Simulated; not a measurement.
# Co5Gd, PBE: a self-consistent calculation at fixed positions

Program: an electronic-structure code (development build), plane waves with its own PAW datasets. The cell matches entry 1524812 of the Crystallography Open Database, at 0.989 times its volume per atom.

## Input

Lengths are in Å, energies in eV and positions fractional. Keys for the starting density, mixing and convergence are left out.

```yaml
crystal:
  lattice:
    - [4.941247, 0.0, 0.0]
    - [-2.470623, 4.279249, 0.0]
    - [0.0, 0.0, 3.973918]
  atoms:
    - { symbol: Co, position: [0.5, 0.0, 0.5] }
    - { symbol: Co, position: [0.5, 0.5, 0.5] }
    - { symbol: Co, position: [0.0, 0.5, 0.5] }
    - { symbol: Co, position: [0.3333, 0.6667, 0.0] }
    - { symbol: Co, position: [0.6666, 0.3333, 0.0] }
    - { symbol: Gd, position: [0.0, 0.0, 0.0] }
kpoints:
  mp_grid: { grid: [4, 4, 5], shift: [0.0, 0.0, 0.0] }
magnetization:
  spin_polarized: false
scf:
  occupations: { method: fermi_dirac }
  lower_state_search: "off"
hamiltonian:
  pseudopotentials: { kind: paw }
  xc: pbe
basis:
  ecutwfc: 420
```

## Result

- Free energy: -34955.8411 eV per cell, -5825.9735 eV per atom (its zero depends on the PAW datasets)
- Energy extrapolated to zero smearing: -34955.2904 eV per cell
- Valence electrons: 103
- k-points at the start of the run: 21
- Spin: not polarised

Electrons near each atom are the smooth valence density's integral over a sphere (radii in Å: Co 1.39, Gd 1.40). The spheres may overlap, only waves up to 11 Å⁻¹ are summed, and the values aren't ionic charges.

| Atom | Electrons |
|---|---|
| Co 1 | 16.89 |
| Co 2 | 16.88 |
| Co 3 | 16.88 |
| Co 4 | 16.90 |
| Co 5 | 16.90 |
| Gd 6 | 15.92 |

Long-wave Fourier components of the smooth valence density, as its integral over the cell times exp(-iG·r), in electrons:

| h k l | d, Å | Re | Im |
|---|---|---|---|
| 0 1 0 | 4.279 | -15.6 | 0.00 |
| 1 0 0 | 4.279 | -15.6 | 0.00 |
| 1 -1 0 | 4.279 | -15.6 | 0.00 |
| 0 0 1 | 3.974 | -1.27 | 0.00 |
| 0 1 1 | 2.912 | 10.2 | 0.00 |
| 0 1 -1 | 2.912 | 10.2 | 0.00 |
| 1 0 1 | 2.912 | 10.2 | 0.00 |
| 1 0 -1 | 2.912 | 10.2 | 0.00 |
| 1 -1 1 | 2.912 | 10.2 | 0.00 |
| 1 -1 -1 | 2.912 | 10.2 | 0.00 |
| 1 -2 0 | 2.471 | 19.8 | 0.01 |
| 1 1 0 | 2.471 | 19.8 | 0.01 |
| 2 -1 0 | 2.471 | 19.8 | 0.01 |
| 0 2 0 | 2.140 | 27.3 | 0.00 |

This state isn't known to be the ground state.
